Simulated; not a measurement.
# Cu4Yb3HfGe4, PBE: a self-consistent calculation at fixed positions

Program: an electronic-structure code (development build), plane waves with its own PAW datasets. The cell is a crystal's, with a point defect. It was generated, and needn't be a real material.

## Input

Lengths are in Å, energies in eV and positions fractional. Keys for the starting density, mixing and convergence are left out.

```yaml
crystal:
  lattice:
    - [6.481961, 3.810142, -0.119644]
    - [-2.026388, 3.577587, 0.082151]
    - [-0.168554, 0.061153, 7.184231]
  atoms:
    - { symbol: Cu, position: [0.162041, 0.507905, 0.710581] }
    - { symbol: Cu, position: [0.662596, 0.999612, 0.699597] }
    - { symbol: Cu, position: [0.332841, 0.00356, 0.213348] }
    - { symbol: Cu, position: [0.835224, 0.503058, 0.21911] }
    - { symbol: Yb, position: [0.004173, 0.9892, 0.998718] }
    - { symbol: Hf, position: [0.507378, 0.501022, 0.999834] }
    - { symbol: Yb, position: [0.002162, 0.001599, 0.497939] }
    - { symbol: Yb, position: [0.505027, 0.505442, 0.499119] }
    - { symbol: Ge, position: [0.165415, 0.505796, 0.276351] }
    - { symbol: Ge, position: [0.662098, 0.998572, 0.278591] }
    - { symbol: Ge, position: [0.333986, 0.998457, 0.775879] }
    - { symbol: Ge, position: [0.826806, 0.494815, 0.775846] }
kpoints:
  mp_grid: { grid: [3, 5, 3], shift: [0.5, 0.5, 0.5] }
magnetization:
  spin_polarized: false
scf:
  occupations: { method: fermi_dirac }
  lower_state_search: "off"
hamiltonian:
  pseudopotentials: { kind: paw }
  xc: pbe
basis:
  ecutwfc: 420
```

## Result

- Free energy: -100792.8335 eV per cell, -8399.4028 eV per atom (its zero depends on the PAW datasets)
- Energy extrapolated to zero smearing: -100792.6114 eV per cell
- Valence electrons: 230
- k-points at the start of the run: 23
- Spin: not polarised

Electrons near each atom are the smooth valence density's integral over a sphere (radii in Å: Cu 1.40, Yb 1.40, Hf 1.40, Ge 1.40). The spheres may overlap, only waves up to 11 Å⁻¹ are summed, and the values aren't ionic charges.

| Atom | Electrons |
|---|---|
| Cu 1 | 18.69 |
| Cu 2 | 18.73 |
| Cu 3 | 18.73 |
| Cu 4 | 18.71 |
| Yb 5 | 22.08 |
| Hf 6 | 23.72 |
| Yb 7 | 22.11 |
| Yb 8 | 22.12 |
| Ge 9 | 13.16 |
| Ge 10 | 13.16 |
| Ge 11 | 13.15 |
| Ge 12 | 13.15 |

Long-wave Fourier components of the smooth valence density, as its integral over the cell times exp(-iG·r), in electrons:

| h k l | d, Å | Re | Im |
|---|---|---|---|
| 1 0 0 | 7.515 | -2.21 | 0.97 |
| 0 0 1 | 7.177 | -0.95 | -0.80 |
| 1 0 -1 | 5.277 | -0.99 | -1.14 |
| 1 0 1 | 5.108 | -1.36 | -1.83 |
| 0 1 0 | 4.109 | -1.34 | 2.96 |
| 2 0 0 | 3.757 | 23.0 | -5.99 |
| 1 1 0 | 3.631 | 20.7 | -2.01 |
| 0 1 1 | 3.628 | -1.99 | 0.42 |
| 0 0 2 | 3.589 | -21.7 | -14.5 |
| 1 -1 0 | 3.580 | 19.0 | -3.90 |
| 0 1 -1 | 3.507 | -1.67 | 0.71 |
| 2 0 -1 | 3.374 | -15.4 | 18.2 |
| 2 0 1 | 3.285 | 18.4 | 18.0 |
| 1 0 -2 | 3.280 | -1.91 | -0.17 |

This state isn't known to be the ground state.
